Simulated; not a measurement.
# Ge2Ir2O8, a composed functional: a self-consistent calculation at fixed positions

Program: an electronic-structure code (development build), plane waves with its own PAW datasets. The cell is a known structure type with other elements put in, at an estimated volume. It was generated, and needn't be a real material.

## Input

Lengths are in Å, energies in eV and positions fractional. Keys for the starting density, mixing and convergence are left out.

```yaml
crystal:
  lattice:
    - [0.0, 4.79431277, 0.0]
    - [4.79431277, 0.0, 0.0]
    - [2.39715638, 2.39715638, -5.17543174]
  atoms:
    - { symbol: Ge, position: [0.0, 0.0, 0.0] }
    - { symbol: Ge, position: [0.75, 0.25, 0.5] }
    - { symbol: Ir, position: [0.5, 0.5, 0.0] }
    - { symbol: Ir, position: [0.25, 0.75, 0.5] }
    - { symbol: O, position: [0.257, 0.3509, 0.8338] }
    - { symbol: O, position: [0.1009, 0.1592, 0.3338] }
    - { symbol: O, position: [0.9092, 0.8153, 0.8338] }
    - { symbol: O, position: [0.5653, 0.507, 0.3338] }
    - { symbol: O, position: [0.493, 0.8991, 0.6662] }
    - { symbol: O, position: [0.6491, 0.0908, 0.1662] }
    - { symbol: O, position: [0.8408, 0.4347, 0.6662] }
    - { symbol: O, position: [0.1847, 0.743, 0.1662] }
kpoints:
  mp_grid: { grid: [4, 4, 4], shift: [0.0, 0.0, 0.0] }
magnetization:
  spin_polarized: false
scf:
  occupations: { method: fermi_dirac, width: 0.0155 }
  lower_state_search: "off"
hamiltonian:
  pseudopotentials: { kind: paw }
  xc: { exchange: { pbe: 0.59, rpbe: 0.41 }, correlation: vwn5 }
basis:
  ecutwfc: 420
```

## Result

- Free energy: -37324.3984 eV per cell, -3110.3665 eV per atom (its zero depends on the PAW datasets)
- Energy extrapolated to zero smearing: -37324.3951 eV per cell
- Valence electrons: 110
- k-points at the start of the run: 14
- Spin: not polarised

Electrons near each atom are the smooth valence density's integral over a sphere (radii in Å: Ge 1.40, Ir 1.40, O 0.95). The spheres may overlap, only waves up to 11 Å⁻¹ are summed, and the values aren't ionic charges.

| Atom | Electrons |
|---|---|
| Ge 1 | 14.91 |
| Ge 2 | 14.91 |
| Ir 3 | 15.80 |
| Ir 4 | 15.80 |
| O 5 | 5.80 |
| O 6 | 5.80 |
| O 7 | 5.80 |
| O 8 | 5.80 |
| O 9 | 5.80 |
| O 10 | 5.80 |
| O 11 | 5.80 |
| O 12 | 5.80 |

Long-wave Fourier components of the smooth valence density, as its integral over the cell times exp(-iG·r), in electrons:

| h k l | d, Å | Re | Im |
|---|---|---|---|
| 0 1 0 | 4.350 | -1.36 | 1.36 |
| 0 1 1 | 4.350 | -1.36 | -1.36 |
| 1 0 0 | 4.350 | -1.36 | -1.36 |
| 1 0 1 | 4.350 | -1.36 | 1.36 |
| 1 1 0 | 2.836 | 36.0 | 0.00 |
| 1 1 2 | 2.836 | 36.0 | 0.00 |
| 1 -1 1 | 2.836 | 36.0 | 0.00 |
| 1 -1 -1 | 2.836 | 36.0 | 0.00 |
| 0 1 2 | 2.800 | 4.93 | -4.93 |
| 0 1 -1 | 2.800 | 4.93 | 4.93 |
| 1 0 2 | 2.800 | 4.93 | 4.93 |
| 1 0 -1 | 2.800 | 4.93 | -4.93 |
| 0 0 2 | 2.588 | 18.5 | 0.00 |
| 0 2 1 | 2.397 | 8.67 | 0.00 |

This state isn't known to be the ground state.
